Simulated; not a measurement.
# Gd2PtSi4Al6, PBE: a self-consistent calculation at fixed positions

Program: an electronic-structure code (development build), plane waves with its own PAW datasets. The cell matches entry 4312595 of the Crystallography Open Database, at 0.977 times its volume per atom.

## Input

Lengths are in Å, energies in eV and positions fractional. Keys for the starting density, mixing and convergence are left out.

```yaml
crystal:
  lattice:
    - [4.129378, 0.0, 0.0]
    - [-2.064689, 3.576149, 0.0]
    - [-2.064689, 1.192046, 16.881411]
  atoms:
    - { symbol: Gd, position: [0.4336, 0.5664, 0.3009] }
    - { symbol: Gd, position: [0.5664, 0.4336, 0.6991] }
    - { symbol: Pt, position: [0.0, 0.0, 0.0] }
    - { symbol: Si, position: [0.13524, 0.86476, 0.40572] }
    - { symbol: Si, position: [0.86476, 0.13524, 0.59428] }
    - { symbol: Si, position: [0.7335, 0.2665, 0.2004] }
    - { symbol: Si, position: [0.2665, 0.7335, 0.7996] }
    - { symbol: Al, position: [0.8149, 0.1851, 0.4446] }
    - { symbol: Al, position: [0.1851, 0.8149, 0.5554] }
    - { symbol: Al, position: [0.68168, 0.31832, 0.04494] }
    - { symbol: Al, position: [0.31832, 0.68168, 0.95506] }
    - { symbol: Al, position: [0.04966, 0.95034, 0.14898] }
    - { symbol: Al, position: [0.95034, 0.04966, 0.85102] }
kpoints:
  mp_grid: { grid: [5, 5, 1], shift: [0.0, 0.0, 0.5] }
magnetization:
  spin_polarized: false
scf:
  occupations: { method: fermi_dirac }
  lower_state_search: "off"
hamiltonian:
  pseudopotentials: { kind: paw }
  xc: pbe
basis:
  ecutwfc: 420
```

## Result

- Free energy: -36948.4869 eV per cell, -2842.1913 eV per atom (its zero depends on the PAW datasets)
- Energy extrapolated to zero smearing: -36947.6006 eV per cell
- Valence electrons: 88
- k-points at the start of the run: 9
- Spin: not polarised

Electrons near each atom are the smooth valence density's integral over a sphere (radii in Å: Gd 1.40, Pt 1.40, Si 1.40, Al 1.40). The spheres may overlap, only waves up to 11 Å⁻¹ are summed, and the values aren't ionic charges.

| Atom | Electrons |
|---|---|
| Gd 1 | 15.90 |
| Gd 2 | 15.90 |
| Pt 3 | 17.46 |
| Si 4 | 3.57 |
| Si 5 | 3.57 |
| Si 6 | 3.49 |
| Si 7 | 3.49 |
| Al 8 | 2.24 |
| Al 9 | 2.24 |
| Al 10 | 2.41 |
| Al 11 | 2.41 |
| Al 12 | 2.22 |
| Al 13 | 2.22 |

Long-wave Fourier components of the smooth valence density, as its integral over the cell times exp(-iG·r), in electrons:

| h k l | d, Å | Re | Im |
|---|---|---|---|
| 0 0 1 | 16.881 | 6.09 | 0.00 |
| 0 0 2 | 8.441 | -6.28 | 0.00 |
| 0 0 3 | 5.627 | 33.8 | 0.00 |
| 0 0 4 | 4.220 | 19.2 | 0.00 |
| 0 1 0 | 3.567 | -5.84 | 0.00 |
| 1 0 0 | 3.567 | -5.84 | 0.00 |
| 1 -1 -1 | 3.567 | -5.86 | 0.00 |
| 0 1 1 | 3.541 | 23.9 | 0.00 |
| 1 0 -1 | 3.541 | 23.9 | 0.00 |
| 1 -1 0 | 3.541 | 23.8 | 0.00 |
| 0 1 -1 | 3.442 | 9.95 | 0.00 |
| 1 0 1 | 3.442 | 9.95 | 0.00 |
| 1 -1 -2 | 3.442 | 9.96 | 0.00 |
| 0 0 5 | 3.376 | -4.67 | 0.00 |

This state isn't known to be the ground state.
